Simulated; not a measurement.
# CuO4N4H6, r2SCAN: a self-consistent calculation at fixed positions

Program: an electronic-structure code (development build), plane waves with its own PAW datasets. The cell is disordered. It was generated, and needn't be a real material.

## Input

Lengths are in Å, energies in eV and positions fractional. Keys for the starting density, mixing and convergence are left out.

```yaml
crystal:
  lattice:
    - [5.527787, 0.596494, -0.467877]
    - [0.202776, 5.649306, -0.093074]
    - [-0.144894, 0.046609, 5.08409]
  atoms:
    - { symbol: Cu, position: [0.035081, 0.506556, 0.276425] }
    - { symbol: O, position: [0.401192, 0.148074, 0.506504] }
    - { symbol: O, position: [0.245824, 0.055809, 0.098995] }
    - { symbol: O, position: [0.833991, 0.188233, 0.916538] }
    - { symbol: O, position: [0.025491, 0.028492, 0.43275] }
    - { symbol: "N", position: [0.512364, 0.537798, 0.533879] }
    - { symbol: "N", position: [0.354898, 0.365686, 0.88115] }
    - { symbol: "N", position: [0.244718, 0.769839, 0.786175] }
    - { symbol: "N", position: [0.661168, 0.966511, 0.197536] }
    - { symbol: H, position: [0.906125, 0.787975, 0.627009] }
    - { symbol: H, position: [0.427067, 0.706085, 0.16652] }
    - { symbol: H, position: [0.524463, 0.953373, 0.822529] }
    - { symbol: H, position: [0.868143, 0.819413, 0.932771] }
    - { symbol: H, position: [0.619469, 0.852282, 0.548159] }
    - { symbol: H, position: [0.774275, 0.266415, 0.542826] }
kpoints:
  mp_grid: { grid: [4, 3, 4], shift: [0.5, 0.5, 0.0] }
magnetization:
  spin_polarized: false
scf:
  occupations: { method: fermi_dirac }
  lower_state_search: "off"
hamiltonian:
  pseudopotentials: { kind: paw }
  xc: r2scan
basis:
  ecutwfc: 500
```

## Result

- Free energy: -10492.0467 eV per cell, -699.4698 eV per atom (its zero depends on the PAW datasets)
- Energy extrapolated to zero smearing: -10491.8891 eV per cell
- Valence electrons: 69
- k-points at the start of the run: 24
- Spin: not polarised

Electrons near each atom are the smooth valence density's integral over a sphere (radii in Å: Cu 1.40, O 0.95, N 1.02, H 0.66). The spheres may overlap, only waves up to 11 Å⁻¹ are summed, and the values aren't ionic charges.

| Atom | Electrons |
|---|---|
| Cu 1 | 17.66 |
| O 2 | 5.18 |
| O 3 | 5.15 |
| O 4 | 5.19 |
| O 5 | 5.19 |
| N 6 | 4.13 |
| N 7 | 4.02 |
| N 8 | 4.08 |
| N 9 | 4.08 |
| H 10 | 0.42 |
| H 11 | 0.37 |
| H 12 | 0.36 |
| H 13 | 0.40 |
| H 14 | 0.42 |
| H 15 | 0.35 |

Long-wave Fourier components of the smooth valence density, as its integral over the cell times exp(-iG·r), in electrons:

| h k l | d, Å | Re | Im |
|---|---|---|---|
| 0 1 0 | 5.595 | -2.24 | -6.28 |
| 1 0 0 | 5.487 | 10.7 | -10.1 |
| 0 0 1 | 5.055 | -3.34 | -13.9 |
| 1 1 0 | 4.234 | -8.69 | 4.02 |
| 1 0 -1 | 3.942 | 1.58 | 16.9 |
| 0 1 1 | 3.765 | 3.86 | 5.55 |
| 0 1 -1 | 3.736 | 3.33 | -9.49 |
| 1 -1 0 | 3.663 | -9.44 | 2.02 |
| 1 0 1 | 3.528 | -0.74 | -14.9 |
| 1 1 -1 | 3.381 | 1.07 | -20.8 |
| 1 1 1 | 3.125 | 2.70 | 19.2 |
| 1 -1 -1 | 3.085 | -6.25 | -6.98 |
| 1 -1 1 | 2.861 | -1.72 | 14.4 |
| 0 2 0 | 2.797 | 17.5 | -7.33 |

This state isn't known to be the ground state.
